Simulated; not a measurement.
# LaFeSn3, PBE: a self-consistent calculation at fixed positions

Program: an electronic-structure code (development build), plane waves with its own PAW datasets. The cell is a known structure type with other elements put in, then strained and with its atoms displaced. It was generated, and needn't be a real material.

## Input

Lengths are in Å, energies in eV and positions fractional. Keys for the starting density, mixing and convergence are left out.

```yaml
crystal:
  lattice:
    - [-0.004244, 4.512532, 0.013512]
    - [4.557585, -0.004244, -0.003366]
    - [2.280514, 2.238711, -5.173274]
  atoms:
    - { symbol: La, position: [0.997437, 0.005425, 0.989724] }
    - { symbol: Fe, position: [0.645352, 0.629757, 0.719627] }
    - { symbol: Sn, position: [0.430081, 0.396283, 0.183692] }
    - { symbol: Sn, position: [0.73007, 0.238127, 0.502388] }
    - { symbol: Sn, position: [0.220838, 0.747301, 0.482001] }
kpoints:
  mp_grid: { grid: [4, 4, 4], shift: [0.0, 0.5, 0.5] }
magnetization:
  spin_polarized: false
scf:
  occupations: { method: fermi_dirac }
  lower_state_search: "off"
hamiltonian:
  pseudopotentials: { kind: paw }
  xc: pbe
basis:
  ecutwfc: 420
```

## Result

- Free energy: -28803.6058 eV per cell, -5760.7212 eV per atom (its zero depends on the PAW datasets)
- Energy extrapolated to zero smearing: -28803.5563 eV per cell
- Valence electrons: 69
- k-points at the start of the run: 32
- Spin: not polarised

Electrons near each atom are the smooth valence density's integral over a sphere (radii in Å: La 1.40, Fe 1.40, Sn 1.40). The spheres may overlap, only waves up to 11 Å⁻¹ are summed, and the values aren't ionic charges.

| Atom | Electrons |
|---|---|
| La 1 | 8.24 |
| Fe 2 | 16.00 |
| Sn 3 | 12.65 |
| Sn 4 | 12.55 |
| Sn 5 | 12.55 |

Long-wave Fourier components of the smooth valence density, as its integral over the cell times exp(-iG·r), in electrons:

| h k l | d, Å | Re | Im |
|---|---|---|---|
| 0 0 1 | 5.178 | -13.2 | 3.00 |
| 0 1 1 | 4.174 | -9.93 | -5.71 |
| 0 1 0 | 4.169 | -10.6 | 3.37 |
| 1 0 0 | 4.146 | -10.7 | 6.46 |
| 1 0 1 | 4.128 | -12.3 | -3.23 |
| 1 -1 0 | 3.210 | 7.57 | -4.66 |
| 1 1 1 | 3.204 | 8.23 | -4.23 |
| 0 1 2 | 2.754 | 12.4 | 3.05 |
| 0 1 -1 | 2.750 | 12.9 | -1.83 |
| 1 0 -1 | 2.750 | 13.8 | -2.78 |
| 1 -1 -1 | 2.735 | 19.6 | -3.46 |
| 1 0 2 | 2.734 | 17.1 | 2.73 |
| 1 1 0 | 2.728 | 19.7 | -1.12 |
| 1 -1 1 | 2.722 | 18.4 | 6.14 |

This state isn't known to be the ground state.
